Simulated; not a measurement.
# Zn2SrPd2, r2SCAN: a self-consistent calculation at fixed positions

Program: an electronic-structure code (development build), plane waves with its own PAW datasets. The cell is a known structure type with other elements put in, at an estimated volume. It was generated, and needn't be a real material.

## Input

Lengths are in Å, energies in eV and positions fractional. Keys for the starting density, mixing and convergence are left out.

```yaml
crystal:
  lattice:
    - [2.084864, 3.611087, 0.0]
    - [-2.084864, 3.611087, 0.0]
    - [0.0, 0.0, 7.149695]
  atoms:
    - { symbol: Zn, position: [0.3333, 0.3334, 0.6311] }
    - { symbol: Zn, position: [0.6667, 0.6666, 0.3689] }
    - { symbol: Sr, position: [0.0, 0.0, 0.0] }
    - { symbol: Pd, position: [0.3333, 0.3334, 0.2688] }
    - { symbol: Pd, position: [0.6667, 0.6666, 0.7312] }
kpoints:
  mp_grid: { grid: [5, 5, 3], shift: [0.0, 0.0, 0.0] }
magnetization:
  spin_polarized: false
scf:
  occupations: { method: cold, width: 0.0817 }
  lower_state_search: "off"
hamiltonian:
  pseudopotentials: { kind: paw }
  xc: r2scan
basis:
  ecutwfc: 500
```

## Result

- Free energy: -24179.5496 eV per cell, -4835.9099 eV per atom (its zero depends on the PAW datasets)
- Energy extrapolated to zero smearing: -24179.5484 eV per cell
- Valence electrons: 70
- k-points at the start of the run: 24
- Spin: not polarised

Electrons near each atom are the smooth valence density's integral over a sphere (radii in Å: Zn 1.40, Sr 1.40, Pd 1.40). The spheres may overlap, only waves up to 11 Å⁻¹ are summed, and the values aren't ionic charges.

| Atom | Electrons |
|---|---|
| Zn 1 | 11.33 |
| Zn 2 | 11.33 |
| Sr 3 | 8.06 |
| Pd 4 | 17.44 |
| Pd 5 | 17.44 |

Long-wave Fourier components of the smooth valence density, as its integral over the cell times exp(-iG·r), in electrons:

| h k l | d, Å | Re | Im |
|---|---|---|---|
| 0 0 1 | 7.150 | -10.7 | 0.00 |
| 0 1 0 | 3.611 | -16.9 | 0.00 |
| 1 0 0 | 3.611 | -16.9 | 0.00 |
| 1 1 0 | 3.611 | -16.9 | 0.00 |
| 0 0 2 | 3.575 | -21.6 | 0.00 |
| 0 1 1 | 3.223 | 2.30 | 0.00 |
| 0 1 -1 | 3.223 | 22.4 | 0.00 |
| 1 0 1 | 3.223 | 2.28 | 0.00 |
| 1 0 -1 | 3.223 | 22.4 | 0.00 |
| 1 1 1 | 3.223 | 22.4 | 0.00 |
| 1 1 -1 | 3.223 | 2.28 | 0.00 |
| 0 1 2 | 2.541 | 5.02 | 0.00 |
| 0 1 -2 | 2.541 | 23.2 | 0.00 |
| 1 0 2 | 2.541 | 5.01 | 0.00 |

This state isn't known to be the ground state.
